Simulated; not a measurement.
# CrIn2, r2SCAN: a self-consistent calculation at fixed positions

Program: an electronic-structure code (development build), plane waves with its own PAW datasets. The cell is a known structure type with other elements put in, at an estimated volume. It was generated, and needn't be a real material.

## Input

Lengths are in Å, energies in eV and positions fractional. Keys for the starting density, mixing and convergence are left out.

```yaml
crystal:
  lattice:
    - [0.0, 3.10512419, 3.10512419]
    - [3.10512419, 0.0, 3.10512419]
    - [3.10512419, 3.10512419, 0.0]
  atoms:
    - { symbol: Cr, position: [0.0, 0.0, 0.0] }
    - { symbol: In, position: [0.25, 0.25, 0.25] }
    - { symbol: In, position: [0.75, 0.75, 0.75] }
kpoints:
  mp_grid: { grid: [5, 5, 5], shift: [0.0, 0.0, 0.0] }
magnetization:
  spin_polarized: false
scf:
  occupations: { method: gaussian, width: 0.0356 }
  lower_state_search: "off"
hamiltonian:
  pseudopotentials: { kind: paw }
  xc: r2scan
basis:
  ecutwfc: 500
```

## Result

- Free energy: -14603.7540 eV per cell, -4867.9180 eV per atom (its zero depends on the PAW datasets)
- Energy extrapolated to zero smearing: -14603.7505 eV per cell
- Valence electrons: 40
- k-points at the start of the run: 10
- Spin: not polarised

Electrons near each atom are the smooth valence density's integral over a sphere (radii in Å: Cr 1.40, In 1.40). The spheres may overlap, only waves up to 11 Å⁻¹ are summed, and the values aren't ionic charges.

| Atom | Electrons |
|---|---|
| Cr 1 | 13.44 |
| In 2 | 11.69 |
| In 3 | 11.69 |

Long-wave Fourier components of the smooth valence density, as its integral over the cell times exp(-iG·r), in electrons:

| h k l | d, Å | Re | Im |
|---|---|---|---|
| 0 0 1 | 3.586 | 10.4 | 0.00 |
| 0 1 0 | 3.586 | 10.4 | 0.00 |
| 1 0 0 | 3.586 | 10.4 | 0.00 |
| 1 1 1 | 3.586 | 10.4 | 0.00 |
| 0 1 1 | 3.105 | -5.99 | 0.00 |
| 1 0 1 | 3.105 | -5.99 | 0.00 |
| 1 1 0 | 3.105 | -5.99 | 0.00 |
| 0 1 -1 | 2.196 | 18.0 | 0.00 |
| 1 0 -1 | 2.196 | 18.0 | 0.00 |
| 1 1 2 | 2.196 | 18.0 | 0.00 |
| 1 2 1 | 2.196 | 18.0 | 0.00 |
| 1 -1 0 | 2.196 | 18.0 | 0.00 |
| 2 1 1 | 2.196 | 18.0 | 0.00 |
| 0 1 2 | 1.873 | 6.10 | 0.00 |

This state isn't known to be the ground state.
